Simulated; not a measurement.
# C6SH12, PBE: a self-consistent calculation at fixed positions

Program: an electronic-structure code (development build), plane waves with its own PAW datasets. The system is an isolated atom, molecule or cluster in a periodic box.

## Input

Lengths are in Å, energies in eV and positions fractional. Keys for the starting density, mixing and convergence are left out.

```yaml
crystal:
  lattice:
    - [10.791113, 0.0, 0.0]
    - [0.0, 12.719418, 0.0]
    - [0.0, 0.0, 11.076042]
  atoms:
    - { symbol: C, position: [0.56658795, 0.449811703, 0.552592254] }
    - { symbol: C, position: [0.455469714, 0.439414879, 0.457496204] }
    - { symbol: S, position: [0.537081198, 0.533493959, 0.66688344] }
    - { symbol: C, position: [0.535637811, 0.659659859, 0.58917764] }
    - { symbol: C, position: [0.529450082, 0.632428208, 0.453506569] }
    - { symbol: C, position: [0.582565272, 0.331842927, 0.597452545] }
    - { symbol: C, position: [0.422229241, 0.559023857, 0.421283988] }
    - { symbol: H, position: [0.647909356, 0.461885379, 0.508106178] }
    - { symbol: H, position: [0.496381108, 0.409595498, 0.380822253] }
    - { symbol: H, position: [0.380145415, 0.406697225, 0.499049297] }
    - { symbol: H, position: [0.616006024, 0.704081622, 0.603751866] }
    - { symbol: H, position: [0.460109886, 0.703767322, 0.612330946] }
    - { symbol: H, position: [0.505794457, 0.709922812, 0.403784964] }
    - { symbol: H, position: [0.615786726, 0.602714624, 0.418158123] }
    - { symbol: H, position: [0.658087835, 0.337093683, 0.663256124] }
    - { symbol: H, position: [0.596773785, 0.290077188, 0.526866848] }
    - { symbol: H, position: [0.500213316, 0.313975458, 0.647635515] }
    - { symbol: H, position: [0.400282151, 0.560330999, 0.33311656] }
    - { symbol: H, position: [0.341912165, 0.578647616, 0.479469423] }
kpoints:
  mp_grid: { grid: [1, 1, 1], shift: [0.0, 0.0, 0.0] }
magnetization:
  spin_polarized: false
scf:
  occupations: { method: fermi_dirac }
  lower_state_search: "off"
hamiltonian:
  pseudopotentials: { kind: paw }
  xc: pbe
basis:
  ecutwfc: 420
```

## Result

- Free energy: -2598.7237 eV per cell, -136.7749 eV per atom (its zero depends on the PAW datasets)
- Energy extrapolated to zero smearing: -2598.7237 eV per cell
- Valence electrons: 42
- k-points at the start of the run: 1
- Spin: not polarised

Electrons near each atom are the smooth valence density's integral over a sphere (radii in Å: C 1.06, S 1.32, H 0.66). The spheres may overlap, only waves up to 11 Å⁻¹ are summed, and the values aren't ionic charges.

| Atom | Electrons |
|---|---|
| C 1 | 4.65 |
| C 2 | 4.63 |
| S 3 | 5.90 |
| C 4 | 4.63 |
| C 5 | 4.59 |
| C 6 | 4.73 |
| C 7 | 4.65 |
| H 8 | 0.99 |
| H 9 | 0.96 |
| H 10 | 0.97 |
| H 11 | 0.94 |
| H 12 | 0.97 |
| H 13 | 0.81 |
| H 14 | 0.90 |
| H 15 | 0.87 |
| H 16 | 1.06 |
| H 17 | 0.90 |
| H 18 | 1.00 |
| H 19 | 0.86 |

Long-wave Fourier components of the smooth valence density, as its integral over the cell times exp(-iG·r), in electrons:

| h k l | d, Å | Re | Im |
|---|---|---|---|
| 0 1 0 | 12.719 | -30.2 | 2.96 |
| 0 0 1 | 11.076 | -32.8 | 6.93 |
| 1 0 0 | 10.791 | -36.1 | 4.59 |
| 0 1 1 | 8.353 | 25.4 | -6.16 |
| 0 1 -1 | 8.353 | 21.5 | 1.65 |
| 1 1 0 | 8.229 | 27.6 | -5.15 |
| 1 -1 0 | 8.229 | 24.3 | 1.17 |
| 1 0 1 | 7.729 | 22.8 | -9.14 |
| 1 0 -1 | 7.729 | 33.4 | 2.80 |
| 1 1 1 | 6.605 | -18.7 | 7.91 |
| 1 1 -1 | 6.605 | -23.8 | -0.77 |
| 1 -1 1 | 6.605 | -13.8 | 1.41 |
| 1 -1 -1 | 6.605 | -23.9 | -3.84 |
| 0 2 0 | 6.360 | 7.87 | -3.39 |

This state isn't known to be the ground state.
